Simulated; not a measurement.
# VNd2P4, PBE: a self-consistent calculation at fixed positions

Program: an electronic-structure code (development build), plane waves with its own PAW datasets. The cell is a known structure type with other elements put in, at an estimated volume. It was generated, and needn't be a real material.

## Input

Lengths are in Å, energies in eV and positions fractional. Keys for the starting density, mixing and convergence are left out.

```yaml
crystal:
  lattice:
    - [0.0, 4.34130033, 0.0]
    - [4.34130033, 0.0, 0.0]
    - [2.17065016, 2.17065016, -6.69682753]
  atoms:
    - { symbol: V, position: [0.0, 0.0, 0.0] }
    - { symbol: Nd, position: [0.3513, 0.3513, 0.2974] }
    - { symbol: Nd, position: [0.6487, 0.6487, 0.7026] }
    - { symbol: P, position: [0.5, 0.0, 0.0] }
    - { symbol: P, position: [0.0, 0.5, 0.0] }
    - { symbol: P, position: [0.75, 0.25, 0.5] }
    - { symbol: P, position: [0.25, 0.75, 0.5] }
kpoints:
  mp_grid: { grid: [4, 4, 3], shift: [0.5, 0.5, 0.0] }
magnetization:
  spin_polarized: false
scf:
  occupations: { method: fermi_dirac }
hamiltonian:
  pseudopotentials: { kind: paw }
  xc: pbe
basis:
  ecutwfc: 420
```

## Result

- Free energy: -20597.8740 eV per cell, -2942.5534 eV per atom (its zero depends on the PAW datasets)
- Energy extrapolated to zero smearing: -20597.5077 eV per cell
- Valence electrons: 61
- k-points at the start of the run: 16
- Spin: not polarised

Electrons near each atom are the smooth valence density's integral over a sphere (radii in Å: V 1.40, Nd 1.40, P 1.39). The spheres may overlap, only waves up to 11 Å⁻¹ are summed, and the values aren't ionic charges.

| Atom | Electrons |
|---|---|
| V 1 | 12.94 |
| Nd 2 | 11.92 |
| Nd 3 | 11.92 |
| P 4 | 4.95 |
| P 5 | 4.95 |
| P 6 | 4.82 |
| P 7 | 4.82 |

Long-wave Fourier components of the smooth valence density, as its integral over the cell times exp(-iG·r), in electrons:

| h k l | d, Å | Re | Im |
|---|---|---|---|
| 0 0 1 | 6.697 | 4.74 | 0.00 |
| 0 1 0 | 4.130 | -0.67 | 0.00 |
| 0 1 1 | 4.130 | -0.67 | 0.00 |
| 1 0 0 | 4.130 | -0.67 | 0.00 |
| 1 0 1 | 4.130 | -0.67 | 0.00 |
| 0 0 2 | 3.348 | 5.64 | 0.00 |
| 0 1 2 | 3.112 | 21.6 | 0.00 |
| 0 1 -1 | 3.112 | 21.6 | 0.00 |
| 1 0 2 | 3.112 | 21.6 | 0.00 |
| 1 0 -1 | 3.112 | 21.6 | 0.00 |
| 1 1 1 | 3.070 | 14.3 | 0.00 |
| 1 -1 0 | 3.070 | 14.3 | 0.00 |
| 1 1 0 | 2.791 | 4.42 | 0.00 |
| 1 1 2 | 2.791 | 4.42 | 0.00 |

This state isn't known to be the ground state.
